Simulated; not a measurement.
# Y2O4Cu2, PBE +U: a self-consistent calculation at fixed positions

Program: an electronic-structure code (development build), plane waves with its own PAW datasets. The cell is strained, with displaced atoms. It was generated, and needn't be a real material.

## Input

Lengths are in Å, energies in eV and positions fractional. Keys for the starting density, mixing and convergence are left out.

```yaml
crystal:
  lattice:
    - [1.674073, 3.024125, 0.069964]
    - [-1.717115, 3.048976, -0.02132]
    - [0.29415, 0.090499, 11.246678]
  atoms:
    - { symbol: "Y", position: [0.028091, 0.989477, 0.006443] }
    - { symbol: "Y", position: [0.993, 0.01073, 0.504875] }
    - { symbol: O, position: [0.303028, 0.337949, 0.084212] }
    - { symbol: O, position: [0.704937, 0.654323, 0.59032] }
    - { symbol: O, position: [0.330167, 0.343813, 0.401855] }
    - { symbol: O, position: [0.668537, 0.610799, 0.906723] }
    - { symbol: Cu, position: [0.32826, 0.35553, 0.241146] }
    - { symbol: Cu, position: [0.675037, 0.652759, 0.728915] }
kpoints:
  mp_grid: { grid: [6, 6, 2], shift: [0.5, 0.5, 0.5] }
magnetization:
  spin_polarized: true
scf:
  occupations: { method: fermi_dirac }
hamiltonian:
  pseudopotentials: { kind: paw }
  xc: pbe
  hubbard:
    projectors: all-electron-ortho-atomic
    sites: [{ species: Cu, l: d, u: 2.24, j: 0.67 }]
basis:
  ecutwfc: 420
```

## Result

- Free energy: -23224.2334 eV per cell, -2903.0292 eV per atom (its zero depends on the PAW datasets)
- Energy extrapolated to zero smearing: -23224.2334 eV per cell
- Valence electrons: 84
- k-points at the start of the run: 36
- Spin: collinear, with every site's spin moment under 0.01 μB

Electrons near each atom are the smooth valence density's integral over a sphere (radii in Å: Y 1.40, O 0.95, Cu 1.40). The spheres may overlap, only waves up to 11 Å⁻¹ are summed, and the values aren't ionic charges.

| Atom | Electrons |
|---|---|
| Y 1 | 9.29 |
| Y 2 | 9.18 |
| O 3 | 5.85 |
| O 4 | 6.03 |
| O 5 | 5.75 |
| O 6 | 5.72 |
| Cu 7 | 19.20 |
| Cu 8 | 19.68 |

Long-wave Fourier components of the smooth valence density, as the integral over the cell of the density times exp(-iG·r), in electrons:

| h k l | d, Å | Re | Im |
|---|---|---|---|
| 0 0 1 | 11.233 | -1.16 | -0.19 |
| 0 0 2 | 5.617 | -7.98 | -7.09 |
| 0 0 3 | 3.744 | 4.53 | 0.90 |
| 1 1 0 | 3.036 | -10.8 | -0.67 |
| 0 1 0 | 2.977 | -17.7 | -0.56 |
| 1 1 1 | 2.943 | 35.6 | 0.70 |
| 1 0 0 | 2.939 | -10.1 | -0.50 |
| 1 1 -1 | 2.919 | -32.4 | 1.26 |
| 0 1 -1 | 2.906 | 30.3 | -2.47 |
| 1 0 1 | 2.882 | -33.8 | -3.96 |
| 0 1 1 | 2.851 | -30.2 | -2.50 |
| 0 0 4 | 2.808 | 24.4 | 7.70 |
| 1 0 -1 | 2.807 | 33.5 | -4.62 |
| 1 1 2 | 2.690 | 16.0 | 2.30 |

This state isn't known to be the ground state.
